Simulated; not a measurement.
# Cr3P3Nb3, a composed functional: a self-consistent calculation at fixed positions

Program: an electronic-structure code (development build), plane waves with its own PAW datasets. The cell is a known structure type with other elements put in, then strained and with its atoms displaced. It was generated, and needn't be a real material.

## Input

Lengths are in Å, energies in eV and positions fractional. Keys for the starting density, mixing and convergence are left out.

```yaml
crystal:
  lattice:
    - [6.476613, -0.133275, -0.077667]
    - [-3.353726, 5.802511, -0.074842]
    - [-0.039922, -0.06747, 3.263251]
  atoms:
    - { symbol: Cr, position: [0.267359, 0.018285, 0.035196] }
    - { symbol: Cr, position: [0.76077, 0.755269, 0.984554] }
    - { symbol: Cr, position: [0.999787, 0.25447, 0.024131] }
    - { symbol: P, position: [0.327836, 0.673669, 0.980045] }
    - { symbol: P, position: [0.650617, 0.330989, 0.994453] }
    - { symbol: Nb, position: [0.60217, 0.990305, 0.527306] }
    - { symbol: Nb, position: [0.405596, 0.389235, 0.500216] }
    - { symbol: Nb, position: [0.979102, 0.579146, 0.523687] }
    - { symbol: P, position: [0.982765, 0.982012, 0.489782] }
kpoints:
  mp_grid: { grid: [3, 3, 6], shift: [0.5, 0.0, 0.0] }
magnetization:
  spin_polarized: false
scf:
  occupations: { method: fermi_dirac }
  lower_state_search: "off"
hamiltonian:
  pseudopotentials: { kind: paw }
  xc: { exchange: pbe, correlation: pbe }
basis:
  ecutwfc: 420
```

## Result

- Free energy: -26062.8093 eV per cell, -2895.8677 eV per atom (its zero depends on the PAW datasets)
- Energy extrapolated to zero smearing: -26062.7043 eV per cell
- Valence electrons: 96
- k-points at the start of the run: 28
- Spin: not polarised

Electrons near each atom are the smooth valence density's integral over a sphere (radii in Å: Cr 1.40, P 1.39, Nb 1.40). The spheres may overlap, only waves up to 11 Å⁻¹ are summed, and the values aren't ionic charges.

| Atom | Electrons |
|---|---|
| Cr 1 | 13.97 |
| Cr 2 | 14.12 |
| Cr 3 | 13.82 |
| P 4 | 5.10 |
| P 5 | 5.40 |
| Nb 6 | 11.61 |
| Nb 7 | 11.62 |
| Nb 8 | 11.60 |
| P 9 | 5.59 |

Long-wave Fourier components of the smooth valence density, as its integral over the cell times exp(-iG·r), in electrons:

| h k l | d, Å | Re | Im |
|---|---|---|---|
| 1 -1 0 | 5.737 | 6.01 | -1.26 |
| 0 1 0 | 5.729 | 5.67 | -2.06 |
| 1 0 0 | 5.537 | 4.86 | 2.02 |
| 1 -2 0 | 3.350 | -9.79 | -2.88 |
| 0 0 1 | 3.260 | 9.47 | -0.12 |
| 2 -1 0 | 3.236 | -13.2 | 5.93 |
| 1 1 0 | 3.231 | -17.2 | -4.10 |
| 0 1 -1 | 2.885 | 13.2 | 1.51 |
| 2 -2 0 | 2.869 | 0.18 | -3.18 |
| 0 2 0 | 2.864 | 1.48 | 1.25 |
| 1 0 -1 | 2.862 | 13.0 | 0.19 |
| 1 -1 -1 | 2.837 | 10.1 | 0.91 |
| 1 -1 1 | 2.832 | 8.39 | -0.99 |
| 0 1 1 | 2.785 | 6.79 | -2.30 |

This state isn't known to be the ground state.
